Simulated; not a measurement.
# InSiTe3, PBEsol: a self-consistent calculation at fixed positions

Program: an electronic-structure code (development build), plane waves with its own PAW datasets. The cell is a known structure type with other elements put in, at an estimated volume, with no exact symmetry. It was generated, and needn't be a real material.

## Input

Lengths are in Å, energies in eV and positions fractional. Keys for the starting density, mixing and convergence are left out.

```yaml
crystal:
  lattice:
    - [3.58123109, 6.20141084, 0.00201154]
    - [-3.51921427, 6.16560468, 0.0259649]
    - [-0.02415361, 0.01628748, 7.2079124]
  atoms:
    - { symbol: In, position: [0.292711, 0.342682, 0.536046] }
    - { symbol: Si, position: [0.979082, 0.994856, 0.358449] }
    - { symbol: Te, position: [0.018048, 0.636421, 0.229504] }
    - { symbol: Te, position: [0.381746, 0.941518, 0.235502] }
    - { symbol: Te, position: [0.647376, 0.355803, 0.212259] }
kpoints:
  mp_grid: { grid: [3, 3, 3], shift: [0.5, 0.0, 0.5] }
magnetization:
  spin_polarized: false
scf:
  occupations: { method: fermi_dirac }
  lower_state_search: "off"
hamiltonian:
  pseudopotentials: { kind: paw }
  xc: pbesol
basis:
  ecutwfc: 420
```

## Result

- Free energy: -26848.4002 eV per cell, -5369.6800 eV per atom (its zero depends on the PAW datasets)
- Energy extrapolated to zero smearing: -26848.2940 eV per cell
- Valence electrons: 65
- k-points at the start of the run: 14
- Spin: not polarised

Electrons near each atom are the smooth valence density's integral over a sphere (radii in Å: In 1.40, Si 1.40, Te 1.40). The spheres may overlap, only waves up to 11 Å⁻¹ are summed, and the values aren't ionic charges.

| Atom | Electrons |
|---|---|
| In 1 | 11.27 |
| Si 2 | 2.90 |
| Te 3 | 14.01 |
| Te 4 | 13.90 |
| Te 5 | 13.93 |

Long-wave Fourier components of the smooth valence density, as the integral over the cell of the density times exp(-iG·r), in electrons:

| h k l | d, Å | Re | Im |
|---|---|---|---|
| 0 0 1 | 7.208 | -6.64 | -42.4 |
| 1 0 0 | 6.184 | -4.91 | -10.2 |
| 1 1 0 | 6.183 | -4.62 | 7.50 |
| 0 1 0 | 6.131 | -7.86 | -4.61 |
| 1 1 1 | 4.704 | 4.06 | -10.2 |
| 1 0 -1 | 4.702 | -2.00 | 8.83 |
| 0 1 1 | 4.689 | 8.44 | 8.39 |
| 1 0 1 | 4.685 | 2.54 | 12.4 |
| 1 1 -1 | 4.682 | 9.15 | -4.45 |
| 0 1 -1 | 4.651 | -3.98 | 6.31 |
| 0 0 2 | 3.604 | -23.1 | -11.7 |
| 2 1 0 | 3.581 | -5.05 | 32.7 |
| 1 -1 0 | 3.550 | -10.9 | -18.8 |
| 1 2 0 | 3.549 | -0.48 | -27.8 |

This state isn't known to be the ground state.
